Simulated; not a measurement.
# Cu2Ga2Se4, r2SCAN +U with spin-orbit coupling: a self-consistent calculation at fixed positions

Program: an electronic-structure code (development build), plane waves with its own PAW datasets. The cell is a known structure type with other elements put in, then strained and with its atoms displaced. It was generated, and needn't be a real material.

## Input

Lengths are in Å, energies in eV and positions fractional. Keys for the starting density, mixing and convergence are left out.

```yaml
crystal:
  lattice:
    - [0.004446, 5.451729, -0.000665]
    - [5.462521, 0.004446, 0.007902]
    - [2.725744, 2.728738, -5.349524]
  atoms:
    - { symbol: Cu, position: [0.998562, 0.008352, 0.998265], spin: 1, spin_axis: [0.41331, 0.41376, -0.81116] }
    - { symbol: Cu, position: [0.703109, 0.213496, 0.512854], spin: 1, spin_axis: [0.41331, 0.41376, -0.81116] }
    - { symbol: Ga, position: [0.513049, 0.499923, 0.026684] }
    - { symbol: Ga, position: [0.274752, 0.750611, 0.485969] }
    - { symbol: Se, position: [0.363875, 0.393854, 0.741492] }
    - { symbol: Se, position: [0.629123, 0.156139, 0.242108] }
    - { symbol: Se, position: [0.869203, 0.817479, 0.7611] }
    - { symbol: Se, position: [0.147121, 0.627269, 0.219813] }
kpoints:
  mp_grid: { grid: [4, 4, 4], shift: [0.0, 0.5, 0.5] }
magnetization:
  noncollinear: true
  spin_orbit: true
scf:
  occupations: { method: fermi_dirac }
hamiltonian:
  pseudopotentials: { kind: paw_fr }
  xc: r2scan
  hubbard:
    projectors: all-electron-ortho-atomic
    sites: [{ species: Cu, l: d, u: 3.95, j: 0.72 }]
basis:
  ecutwfc: 500
```

## Result

- Free energy: -42735.8511 eV per cell, -5341.9814 eV per atom (its zero depends on the PAW datasets)
- Energy extrapolated to zero smearing: -42735.8511 eV per cell
- Valence electrons: 128
- k-points at the start of the run: 64
- Spin: spinor wavefunctions, with every site's spin moment under 0.01 μB

Electrons near each atom are the smooth valence density's integral over a sphere (radii in Å: Cu 1.40, Ga 1.40, Se 1.40). The spheres may overlap, only waves up to 11 Å⁻¹ are summed, and the values aren't ionic charges.

| Atom | Electrons |
|---|---|
| Cu 1 | 18.71 |
| Cu 2 | 18.82 |
| Ga 3 | 12.94 |
| Ga 4 | 12.40 |
| Se 5 | 15.37 |
| Se 6 | 15.63 |
| Se 7 | 15.43 |
| Se 8 | 15.35 |

Eigenvalues of the Hubbard occupation matrices (spin and orbital together):

- Cu 1 3d: 0.98 0.98 0.99 0.99 0.99 0.99 0.99 0.99 0.99 0.99
- Cu 2 3d: 0.98 0.98 0.98 0.98 0.99 0.99 0.99 0.99 0.99 0.99

Long-wave Fourier components of the smooth valence density, as its integral over the cell times exp(-iG·r), in electrons:

| h k l | d, Å | Re | Im |
|---|---|---|---|
| 0 0 1 | 5.353 | 3.50 | -0.99 |
| 0 1 0 | 4.872 | 2.89 | -4.07 |
| 0 1 1 | 4.860 | -1.51 | 6.29 |
| 1 0 1 | 4.859 | 12.4 | -1.34 |
| 1 0 0 | 4.858 | -1.38 | 5.18 |
| 1 1 1 | 3.862 | 1.76 | -15.0 |
| 1 -1 0 | 3.856 | -0.49 | -1.54 |
| 1 1 0 | 3.135 | 46.5 | 48.2 |
| 1 -1 1 | 3.132 | 46.4 | 41.4 |
| 1 1 2 | 3.129 | 51.2 | -42.7 |
| 1 -1 -1 | 3.125 | 44.3 | -42.2 |
| 0 1 -1 | 2.992 | 4.70 | 7.33 |
| 1 0 2 | 2.986 | 1.29 | 10.2 |
| 1 0 -1 | 2.986 | 15.4 | -7.25 |

This state isn't known to be the ground state.
